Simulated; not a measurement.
# LaRh2, PBE: a self-consistent calculation at fixed positions

Program: an electronic-structure code (development build), plane waves with its own PAW datasets. The cell is a known structure type with other elements put in, then strained and with its atoms displaced. It was generated, and needn't be a real material.

## Input

Lengths are in Å, energies in eV and positions fractional. Keys for the starting density, mixing and convergence are left out.

```yaml
crystal:
  lattice:
    - [0.029931, 4.284937, -0.165678]
    - [4.191515, 0.029931, -0.025797]
    - [2.141081, 2.352406, -4.955451]
  atoms:
    - { symbol: La, position: [0.994425, 0.040895, 0.000363] }
    - { symbol: Rh, position: [0.681705, 0.258969, 0.515935] }
    - { symbol: Rh, position: [0.248241, 0.759831, 0.514874] }
kpoints:
  mp_grid: { grid: [5, 5, 4], shift: [0.5, 0.0, 0.0] }
magnetization:
  spin_polarized: false
scf:
  occupations: { method: fermi_dirac }
  lower_state_search: "off"
hamiltonian:
  pseudopotentials: { kind: paw }
  xc: pbe
basis:
  ecutwfc: 420
```

## Result

- Free energy: -19055.4195 eV per cell, -6351.8065 eV per atom (its zero depends on the PAW datasets)
- Energy extrapolated to zero smearing: -19055.3511 eV per cell
- Valence electrons: 45
- k-points at the start of the run: 51
- Spin: not polarised

Electrons near each atom are the smooth valence density's integral over a sphere (radii in Å: La 1.40, Rh 1.40). The spheres may overlap, only waves up to 11 Å⁻¹ are summed, and the values aren't ionic charges.

| Atom | Electrons |
|---|---|
| La 1 | 8.17 |
| Rh 2 | 15.98 |
| Rh 3 | 15.97 |

Long-wave Fourier components of the smooth valence density, as the integral over the cell of the density times exp(-iG·r), in electrons:

| h k l | d, Å | Re | Im |
|---|---|---|---|
| 0 0 1 | 4.848 | -21.2 | 2.75 |
| 1 0 1 | 4.030 | 11.3 | 0.86 |
| 0 1 1 | 3.863 | 5.50 | -1.45 |
| 0 1 0 | 3.831 | 5.50 | -1.44 |
| 1 0 0 | 3.803 | 0.40 | -0.97 |
| 1 1 1 | 3.013 | -17.0 | -2.28 |
| 1 -1 0 | 2.973 | -16.1 | -4.57 |
| 1 0 2 | 2.681 | -0.65 | 0.01 |
| 1 1 2 | 2.635 | 21.7 | -1.35 |
| 1 -1 1 | 2.588 | 20.9 | 4.16 |
| 0 1 2 | 2.574 | 2.79 | -0.73 |
| 0 1 -1 | 2.545 | 2.69 | -0.72 |
| 1 1 0 | 2.489 | 19.9 | 2.19 |
| 1 0 -1 | 2.486 | 6.29 | 1.29 |

This state isn't known to be the ground state.
